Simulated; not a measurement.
# Sr2MoMgO6, PBE: a self-consistent calculation at fixed positions

Program: an electronic-structure code (development build), plane waves with its own PAW datasets. The cell is strained, with displaced atoms. It was generated, and needn't be a real material.

## Input

Lengths are in Å, energies in eV and positions fractional. Keys for the starting density, mixing and convergence are left out.

```yaml
crystal:
  lattice:
    - [-0.156273, 5.57736, 0.200649]
    - [5.567237, -0.154776, -0.064031]
    - [2.751768, 2.567043, -3.681304]
  atoms:
    - { symbol: Sr, position: [0.271601, 0.736515, 0.511917] }
    - { symbol: Sr, position: [0.751275, 0.20209, 0.514855] }
    - { symbol: Mo, position: [0.027553, 0.011996, 0.962277] }
    - { symbol: Mg, position: [0.523287, 0.469874, 0.019051] }
    - { symbol: O, position: [0.245182, 0.257257, 0.496368] }
    - { symbol: O, position: [0.754669, 0.770794, 0.482886] }
    - { symbol: O, position: [0.190342, 0.270483, 0.034144] }
    - { symbol: O, position: [0.801029, 0.739823, 0.967373] }
    - { symbol: O, position: [0.258893, 0.769777, 0.01556] }
    - { symbol: O, position: [0.734974, 0.200859, 0.01917] }
kpoints:
  mp_grid: { grid: [4, 4, 5], shift: [0.5, 0.5, 0.0] }
magnetization:
  spin_polarized: false
scf:
  occupations: { method: fermi_dirac }
  lower_state_search: "off"
hamiltonian:
  pseudopotentials: { kind: paw }
  xc: pbe
basis:
  ecutwfc: 420
```

## Result

- Free energy: -17382.5364 eV per cell, -1738.2536 eV per atom (its zero depends on the PAW datasets)
- Energy extrapolated to zero smearing: -17382.5362 eV per cell
- Valence electrons: 80
- k-points at the start of the run: 40
- Spin: not polarised

Electrons near each atom are the smooth valence density's integral over a sphere (radii in Å: Sr 1.40, Mo 1.40, Mg 1.40, O 0.95). The spheres may overlap, only waves up to 11 Å⁻¹ are summed, and the values aren't ionic charges.

| Atom | Electrons |
|---|---|
| Sr 1 | 8.14 |
| Sr 2 | 8.17 |
| Mo 3 | 14.09 |
| Mg 4 | 10.42 |
| O 5 | 5.91 |
| O 6 | 5.76 |
| O 7 | 5.77 |
| O 8 | 5.79 |
| O 9 | 5.72 |
| O 10 | 5.77 |

Long-wave Fourier components of the smooth valence density, as its integral over the cell times exp(-iG·r), in electrons:

| h k l | d, Å | Re | Im |
|---|---|---|---|
| 1 0 0 | 4.628 | 4.27 | -0.26 |
| 0 1 1 | 4.508 | -0.59 | 0.82 |
| 0 1 0 | 4.419 | 5.10 | -1.74 |
| 1 0 1 | 4.314 | 3.64 | 2.66 |
| 1 -1 0 | 4.043 | 14.5 | 1.96 |
| 1 1 1 | 3.828 | 15.1 | -1.23 |
| 0 0 1 | 3.741 | 14.8 | 0.40 |
| 1 -1 -1 | 2.845 | 11.5 | -5.49 |
| 0 2 1 | 2.780 | 14.3 | 3.86 |
| 2 0 1 | 2.780 | 13.8 | -4.67 |
| 1 1 0 | 2.726 | 12.8 | 1.29 |
| 1 -1 1 | 2.657 | 11.8 | -4.11 |
| 1 1 2 | 2.629 | 12.1 | -1.28 |
| 2 -1 0 | 2.465 | 5.28 | 1.82 |

This state isn't known to be the ground state.
